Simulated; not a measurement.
# LiSb2Ni2, PBE0: a self-consistent calculation at fixed positions

Program: an electronic-structure code (development build), plane waves with its own PAW datasets. The cell is a known structure type with other elements put in, then strained and with its atoms displaced. It was generated, and needn't be a real material.

## Input

Lengths are in Å, energies in eV and positions fractional. Keys for the starting density, mixing and convergence are left out.

```yaml
crystal:
  lattice:
    - [0.00305, 4.159523, -0.047]
    - [4.17366, 0.00305, -0.035466]
    - [2.131708, 2.138738, -5.088617]
  atoms:
    - { symbol: Li, position: [0.008869, 0.989816, 0.011627] }
    - { symbol: Sb, position: [0.387176, 0.381799, 0.256712] }
    - { symbol: Sb, position: [0.603477, 0.604591, 0.798697] }
    - { symbol: Ni, position: [0.726216, 0.240089, 0.53007] }
    - { symbol: Ni, position: [0.299337, 0.740697, 0.486006] }
kpoints:
  mp_grid: { grid: [3, 3, 3], shift: [0, 0, 0] }
magnetization:
  spin_polarized: false
scf:
  occupations: { method: fermi_dirac }
hamiltonian:
  pseudopotentials: { kind: paw }
  xc: pbe0
basis:
  ecutwfc: 420
```

## Result

The hybrid ran on the mesh above. Its free energy and density were then corrected to a 5×5×4 mesh, by adding the change that a PBE run showed between the two meshes.

- Free energy: -24855.6016 eV per cell, -4971.1203 eV per atom (its zero depends on the PAW datasets)
- Valence electrons: 69
- k-points at the start of the run: 14
- Spin: not polarised

Electrons near each atom are the smooth valence density's integral over a sphere (radii in Å: Li 1.40, Sb 1.40, Ni 1.38). The spheres may overlap, only waves up to 11 Å⁻¹ are summed, and the values aren't ionic charges.

| Atom | Electrons |
|---|---|
| Li 1 | 2.48 |
| Sb 2 | 13.67 |
| Sb 3 | 13.57 |
| Ni 4 | 17.87 |
| Ni 5 | 17.91 |

Long-wave Fourier components of the smooth valence density, as its integral over the cell times exp(-iG·r), in electrons:

| h k l | d, Å | Re | Im |
|---|---|---|---|
| 0 0 1 | 5.046 | -26.7 | 0.90 |
| 0 1 1 | 3.880 | -9.35 | 2.08 |
| 1 0 1 | 3.876 | -10.5 | 1.60 |
| 0 1 0 | 3.833 | -14.0 | -0.55 |
| 1 0 0 | 3.815 | -21.2 | -0.04 |
| 1 1 1 | 2.947 | -7.84 | 0.00 |
| 1 -1 0 | 2.944 | -6.95 | 3.28 |
| 1 0 2 | 2.645 | 11.6 | -3.45 |
| 0 1 2 | 2.641 | 3.25 | -2.56 |
| 0 1 -1 | 2.597 | 6.22 | 1.62 |
| 1 0 -1 | 2.587 | 18.6 | 1.38 |
| 1 1 2 | 2.577 | 27.7 | -3.56 |
| 1 -1 1 | 2.547 | 27.8 | -5.39 |
| 1 -1 -1 | 2.538 | 27.2 | -1.83 |

This state isn't known to be the ground state.
